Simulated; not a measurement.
# Sc2Te2, r2SCAN: a self-consistent calculation at fixed positions

Program: an electronic-structure code (development build), plane waves with its own PAW datasets. The cell is a known structure type with other elements put in, at an estimated volume. It was generated, and needn't be a real material.

## Input

Lengths are in Å, energies in eV and positions fractional. Keys for the starting density, mixing and convergence are left out.

```yaml
crystal:
  lattice:
    - [4.524621, 0.0, 0.0]
    - [2.26231, -5.740149, 0.0]
    - [0.0, 0.0, -4.38175]
  atoms:
    - { symbol: Sc, position: [0.138, 0.724, 0.75] }
    - { symbol: Sc, position: [0.862, 0.276, 0.25] }
    - { symbol: Te, position: [0.417, 0.166, 0.75] }
    - { symbol: Te, position: [0.583, 0.834, 0.25] }
kpoints:
  mp_grid: { grid: [4, 3, 4], shift: [0.5, 0.0, 0.0] }
magnetization:
  spin_polarized: false
scf:
  occupations: { method: gaussian, width: 0.2937 }
  lower_state_search: "off"
hamiltonian:
  pseudopotentials: { kind: paw }
  xc: r2scan
basis:
  ecutwfc: 500
```

## Result

- Free energy: -18272.5145 eV per cell, -4568.1286 eV per atom (its zero depends on the PAW datasets)
- Energy extrapolated to zero smearing: -18272.4093 eV per cell
- Valence electrons: 54
- k-points at the start of the run: 18
- Spin: not polarised

Electrons near each atom are the smooth valence density's integral over a sphere (radii in Å: Sc 1.40, Te 1.40). The spheres may overlap, only waves up to 11 Å⁻¹ are summed, and the values aren't ionic charges.

| Atom | Electrons |
|---|---|
| Sc 1 | 9.26 |
| Sc 2 | 9.26 |
| Te 3 | 14.21 |
| Te 4 | 14.21 |

Long-wave Fourier components of the smooth valence density, as the integral over the cell of the density times exp(-iG·r), in electrons:

| h k l | d, Å | Re | Im |
|---|---|---|---|
| 0 1 0 | 5.740 | 10.6 | 0.00 |
| 1 0 0 | 4.210 | -10.5 | 0.00 |
| 1 1 0 | 4.210 | -10.5 | 0.00 |
| 0 1 1 | 3.483 | 4.53 | 0.00 |
| 0 1 -1 | 3.483 | -4.53 | 0.00 |
| 1 0 1 | 3.036 | 19.0 | 0.00 |
| 1 0 -1 | 3.036 | -19.0 | 0.00 |
| 1 1 1 | 3.036 | -19.0 | 0.00 |
| 1 1 -1 | 3.036 | 19.0 | 0.00 |
| 1 2 0 | 2.922 | -10.5 | 0.00 |
| 1 -1 0 | 2.922 | -10.5 | 0.00 |
| 0 2 0 | 2.870 | -20.2 | 0.00 |
| 1 2 1 | 2.431 | -20.5 | 0.00 |
| 1 2 -1 | 2.431 | 20.5 | 0.00 |

This state isn't known to be the ground state.
